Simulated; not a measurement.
# LuB2Ir3, a composed functional: a self-consistent calculation at fixed positions

Program: an electronic-structure code (development build), plane waves with its own PAW datasets. The cell is a known structure type with other elements put in, then strained and with its atoms displaced. It was generated, and needn't be a real material.

## Input

Lengths are in Å, energies in eV and positions fractional. Keys for the starting density, mixing and convergence are left out.

```yaml
crystal:
  lattice:
    - [5.12956, 0.007316, -0.00579]
    - [-2.558444, 4.436476, 0.009319]
    - [-0.003544, 0.00454, 3.14859]
  atoms:
    - { symbol: Lu, position: [0.004278, 0.005901, 0.001781] }
    - { symbol: B, position: [0.325539, 0.659448, 0.003038] }
    - { symbol: B, position: [0.670706, 0.337, 0.0072] }
    - { symbol: Ir, position: [0.5036, 0.998492, 0.499774] }
    - { symbol: Ir, position: [0.495754, 0.499879, 0.500223] }
    - { symbol: Ir, position: [0.999962, 0.503253, 0.496424] }
kpoints:
  mp_grid: { grid: [4, 4, 6], shift: [0.0, 0.0, 0.5] }
magnetization:
  spin_polarized: false
scf:
  occupations: { method: fermi_dirac }
  lower_state_search: "off"
hamiltonian:
  pseudopotentials: { kind: paw }
  xc: { exchange: r2scan, correlation: pbe }
basis:
  ecutwfc: 500
```

## Result

- Free energy: -50898.2031 eV per cell, -8483.0338 eV per atom (its zero depends on the PAW datasets)
- Energy extrapolated to zero smearing: -50898.1782 eV per cell
- Valence electrons: 82
- k-points at the start of the run: 48
- Spin: not polarised

Electrons near each atom are the smooth valence density's integral over a sphere (radii in Å: Lu 1.40, B 1.15, Ir 1.40). The spheres may overlap, only waves up to 11 Å⁻¹ are summed, and the values aren't ionic charges.

| Atom | Electrons |
|---|---|
| Lu 1 | 23.06 |
| B 2 | 3.49 |
| B 3 | 3.44 |
| Ir 4 | 16.74 |
| Ir 5 | 16.78 |
| Ir 6 | 16.81 |

Long-wave Fourier components of the smooth valence density, as the integral over the cell of the density times exp(-iG·r), in electrons:

| h k l | d, Å | Re | Im |
|---|---|---|---|
| 1 0 0 | 4.447 | 5.47 | -0.63 |
| 0 1 0 | 4.440 | 5.21 | -0.41 |
| 1 -1 0 | 4.436 | 5.33 | 0.70 |
| 0 0 1 | 3.149 | -10.7 | -0.55 |
| 0 1 1 | 2.572 | 22.8 | -0.80 |
| 1 -1 -1 | 2.572 | 22.9 | -0.24 |
| 1 0 -1 | 2.570 | 22.9 | -0.07 |
| 1 0 1 | 2.569 | 22.9 | -0.73 |
| 1 1 0 | 2.567 | 8.99 | -0.42 |
| 0 1 -1 | 2.565 | 22.8 | -0.87 |
| 2 -1 0 | 2.565 | 9.01 | -1.32 |
| 1 -1 1 | 2.563 | 22.8 | -0.07 |
| 1 -2 0 | 2.561 | 9.00 | 1.19 |
| 2 0 0 | 2.224 | 33.4 | -0.69 |

This state isn't known to be the ground state.
